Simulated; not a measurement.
# BrI2NLi6, a composed functional: a self-consistent calculation at fixed positions

Program: an electronic-structure code (development build), plane waves with its own PAW datasets. The cell is strained, with displaced atoms. It was generated, and needn't be a real material.

## Input

Lengths are in Å, energies in eV and positions fractional. Keys for the starting density, mixing and convergence are left out.

```yaml
crystal:
  lattice:
    - [0.149657, 4.663173, 4.616684]
    - [4.79978, 0.021243, 4.745098]
    - [4.672987, 4.664793, 0.148036]
  atoms:
    - { symbol: Br, position: [0.984281, 0.012238, 0.012622] }
    - { symbol: I, position: [0.751802, 0.751902, 0.738628] }
    - { symbol: I, position: [0.264689, 0.238917, 0.258714] }
    - { symbol: "N", position: [0.497909, 0.510623, 0.48839] }
    - { symbol: Li, position: [0.689041, 0.297671, 0.679375] }
    - { symbol: Li, position: [0.689293, 0.317423, 0.30097] }
    - { symbol: Li, position: [0.312328, 0.693934, 0.305602] }
    - { symbol: Li, position: [0.31167, 0.683038, 0.680611] }
    - { symbol: Li, position: [0.67679, 0.677755, 0.326069] }
    - { symbol: Li, position: [0.318508, 0.318129, 0.680771] }
kpoints:
  mp_grid: { grid: [2, 2, 2], shift: [0, 0, 0] }
magnetization:
  spin_polarized: false
scf:
  occupations: { method: fermi_dirac }
hamiltonian:
  pseudopotentials: { kind: paw }
  xc: { preset: r2scan0, exx: 0.262 }
basis:
  ecutwfc: 500
```

## Result

The hybrid ran on the mesh above. Its free energy and density were then corrected to a 4×4×4 mesh, by adding the change that an r2SCAN run showed between the two meshes.

- Free energy: -19473.2779 eV per cell, -1947.3278 eV per atom (its zero depends on the PAW datasets)
- Valence electrons: 64
- k-points at the start of the run: 8
- Spin: not polarised

Electrons near each atom are the smooth valence density's integral over a sphere (radii in Å: Br 1.40, I 1.40, N 1.02, Li 1.40). The spheres may overlap, only waves up to 11 Å⁻¹ are summed, and the values aren't ionic charges.

| Atom | Electrons |
|---|---|
| Br 1 | 6.13 |
| I 2 | 15.13 |
| I 3 | 15.13 |
| N 4 | 5.20 |
| Li 5 | 3.23 |
| Li 6 | 3.27 |
| Li 7 | 3.42 |
| Li 8 | 3.47 |
| Li 9 | 3.85 |
| Li 10 | 3.44 |

Long-wave Fourier components of the smooth valence density, as its integral over the cell times exp(-iG·r), in electrons:

| h k l | d, Å | Re | Im |
|---|---|---|---|
| 1 1 1 | 5.480 | -3.74 | -0.71 |
| 0 1 0 | 5.447 | -3.88 | -0.12 |
| 0 0 1 | 5.251 | -7.02 | -0.97 |
| 1 0 0 | 5.249 | -6.35 | 0.52 |
| 0 1 1 | 4.655 | -11.3 | -1.64 |
| 1 0 1 | 4.653 | -11.2 | 1.77 |
| 1 1 0 | 4.601 | -10.9 | 0.45 |
| 1 2 1 | 3.374 | 28.9 | -0.19 |
| 1 1 2 | 3.299 | 28.0 | -0.87 |
| 1 -1 0 | 3.283 | 27.5 | -0.72 |
| 2 1 1 | 3.278 | 28.1 | -1.20 |
| 0 1 -1 | 3.265 | 27.7 | -0.37 |
| 1 0 -1 | 3.179 | 27.2 | -1.05 |
| 1 2 2 | 2.856 | -2.62 | -0.55 |

This state isn't known to be the ground state.
